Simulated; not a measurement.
# Ni2Bi4, a composed functional: a self-consistent calculation at fixed positions

Program: an electronic-structure code (development build), plane waves with its own PAW datasets. The cell is strained, with displaced atoms. It was generated, and needn't be a real material.

## Input

Lengths are in Å, energies in eV and positions fractional. Keys for the starting density, mixing and convergence are left out.

```yaml
crystal:
  lattice:
    - [0.006837, 4.00492, 0.007449]
    - [6.364703, -1.991626, -0.007909]
    - [1.048489, -0.008197, -5.394195]
  atoms:
    - { symbol: Ni, position: [0.245245, 0.4691, 0.643967], spin: 2.0 }
    - { symbol: Ni, position: [0.730156, 0.489177, 0.373532], spin: 2.0 }
    - { symbol: Bi, position: [0.504215, 0.832553, 0.268058], spin: 0.0 }
    - { symbol: Bi, position: [0.684357, 0.144704, 0.686567], spin: 0.0 }
    - { symbol: Bi, position: [0.214037, 0.304802, 0.203537], spin: 0.0 }
    - { symbol: Bi, position: [0.889328, 0.695632, 0.838278], spin: 0.0 }
kpoints:
  mp_grid: { grid: [5, 3, 4], shift: [0, 0, 0] }
magnetization:
  spin_polarized: true
scf:
  occupations: { method: fermi_dirac, width: 0.0141 }
hamiltonian:
  pseudopotentials: { kind: paw }
  xc:
    exchange: pbe
    correlation: pbe
    exx: { coeff: 0.108, omega: 0.194 }
basis:
  ecutwfc: 420
```

## Result

- Free energy: -61269.4443 eV per cell, -10211.5740 eV per atom (its zero depends on the PAW datasets)
- Energy extrapolated to zero smearing: -61269.4438 eV per cell
- Valence electrons: 96
- k-points at the start of the run: 31
- Spin: collinear, with every site's spin moment under 0.01 μB

Electrons near each atom are the smooth valence density's integral over a sphere (radii in Å: Ni 1.38, Bi 1.40). The spheres may overlap, only waves up to 11 Å⁻¹ are summed, and the values aren't ionic charges.

| Atom | Electrons |
|---|---|
| Ni 1 | 17.71 |
| Ni 2 | 17.96 |
| Bi 3 | 12.81 |
| Bi 4 | 12.90 |
| Bi 5 | 12.90 |
| Bi 6 | 12.80 |

Long-wave Fourier components of the smooth valence density, as its integral over the cell times exp(-iG·r), in electrons:

| h k l | d, Å | Re | Im |
|---|---|---|---|
| 0 1 0 | 6.250 | -27.7 | -3.37 |
| 0 0 1 | 5.394 | -17.9 | -0.94 |
| 0 1 1 | 4.535 | 14.8 | 7.69 |
| 1 0 0 | 3.818 | -5.45 | 5.85 |
| 1 -1 0 | 3.809 | 0.83 | 6.95 |
| 0 1 -1 | 3.744 | 13.6 | 6.47 |
| 1 -1 -1 | 3.207 | 9.69 | 3.45 |
| 1 0 1 | 3.200 | 8.95 | 6.90 |
| 0 2 0 | 3.125 | 7.82 | 6.36 |
| 1 0 -1 | 3.039 | 4.63 | -13.5 |
| 1 -1 1 | 3.025 | -0.01 | -9.24 |
| 0 2 1 | 2.961 | -1.16 | -0.42 |
| 1 1 0 | 2.893 | -14.7 | 4.79 |
| 1 -2 0 | 2.882 | -20.0 | 7.12 |

This state isn't known to be the ground state.
